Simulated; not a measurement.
# Co2Sc6C8, a composed functional: a self-consistent calculation at fixed positions

Program: an electronic-structure code (development build), plane waves with its own PAW datasets. The cell is a slab in vacuum. It was generated, and needn't be a real material.

## Input

Lengths are in Å, energies in eV and positions fractional. Keys for the starting density, mixing and convergence are left out.

```yaml
crystal:
  lattice:
    - [5.512222, 0.0, 0.0]
    - [1.447226, 5.391116, 0.0]
    - [0.0, 0.0, 21.76757609]
  atoms:
    - { symbol: Co, position: [0.765095, 0.621045, 0.60420983] }
    - { symbol: Co, position: [0.295059, 0.119285, 0.60101775] }
    - { symbol: Sc, position: [0.773815, 0.137704, 0.59638023] }
    - { symbol: Sc, position: [0.293295, 0.620837, 0.60951096] }
    - { symbol: Sc, position: [0.027481, 0.389863, 0.49754824] }
    - { symbol: Sc, position: [0.985331, 0.93891, 0.43443783] }
    - { symbol: Sc, position: [0.520536, 0.402435, 0.43086856] }
    - { symbol: Sc, position: [0.551032, 0.874019, 0.49779032] }
    - { symbol: C, position: [0.943284, 0.81181, 0.53204605] }
    - { symbol: C, position: [0.105785, 0.964821, 0.53317271] }
    - { symbol: C, position: [0.087314, 0.526619, 0.39105765] }
    - { symbol: C, position: [0.911634, 0.342211, 0.40210537] }
    - { symbol: C, position: [0.610803, 0.487273, 0.53251473] }
    - { symbol: C, position: [0.44979, 0.304099, 0.54049915] }
    - { symbol: C, position: [0.407244, 0.860117, 0.39048905] }
    - { symbol: C, position: [0.58791, 0.000713, 0.39842983] }
kpoints:
  mp_grid: { grid: [4, 4, 1], shift: [0.5, 0.5, 0.0] }
magnetization:
  spin_polarized: false
scf:
  occupations: { method: fermi_dirac }
  lower_state_search: "off"
hamiltonian:
  pseudopotentials: { kind: paw }
  xc: { exchange: { rpw86: 0.6, pbe: 0.4 }, correlation: vwn5 }
efield:
  axis: 3
  dipole_correction: true
basis:
  ecutwfc: 420
```

## Result

- Free energy: -25425.7025 eV per cell, -1589.1064 eV per atom (its zero depends on the PAW datasets)
- Energy extrapolated to zero smearing: -25425.4833 eV per cell
- Valence electrons: 132
- k-points at the start of the run: 8
- Spin: not polarised

Electrons near each atom are the smooth valence density's integral over a sphere (radii in Å: Co 1.39, Sc 1.40, C 1.06). The spheres may overlap, only waves up to 11 Å⁻¹ are summed, and the values aren't ionic charges.

| Atom | Electrons |
|---|---|
| Co 1 | 16.70 |
| Co 2 | 16.77 |
| Sc 3 | 9.88 |
| Sc 4 | 9.62 |
| Sc 5 | 9.87 |
| Sc 6 | 9.87 |
| Sc 7 | 9.76 |
| Sc 8 | 9.93 |
| C 9 | 4.29 |
| C 10 | 4.25 |
| C 11 | 3.59 |
| C 12 | 3.80 |
| C 13 | 4.11 |
| C 14 | 4.10 |
| C 15 | 3.83 |
| C 16 | 4.00 |

Long-wave Fourier components of the smooth valence density, as its integral over the cell times exp(-iG·r), in electrons:

| h k l | d, Å | Re | Im |
|---|---|---|---|
| 0 0 1 | 21.768 | -114 | 17.8 |
| 0 0 2 | 10.884 | 67.2 | -27.2 |
| 0 0 3 | 7.256 | -12.9 | 24.2 |
| 0 0 4 | 5.442 | -28.1 | -11.0 |
| 0 1 0 | 5.391 | 0.28 | -1.01 |
| 1 0 0 | 5.324 | -3.41 | 4.30 |
| 0 1 1 | 5.233 | -1.32 | -0.07 |
| 0 1 -1 | 5.233 | -0.16 | 2.63 |
| 1 0 1 | 5.171 | 2.86 | -6.78 |
| 1 0 -1 | 5.171 | 1.98 | -1.82 |
| 0 1 2 | 4.831 | 2.43 | 0.03 |
| 0 1 -2 | 4.831 | 0.99 | -3.43 |
| 1 0 2 | 4.782 | -0.71 | 8.00 |
| 1 0 -2 | 4.782 | 0.82 | 0.17 |

This state isn't known to be the ground state.
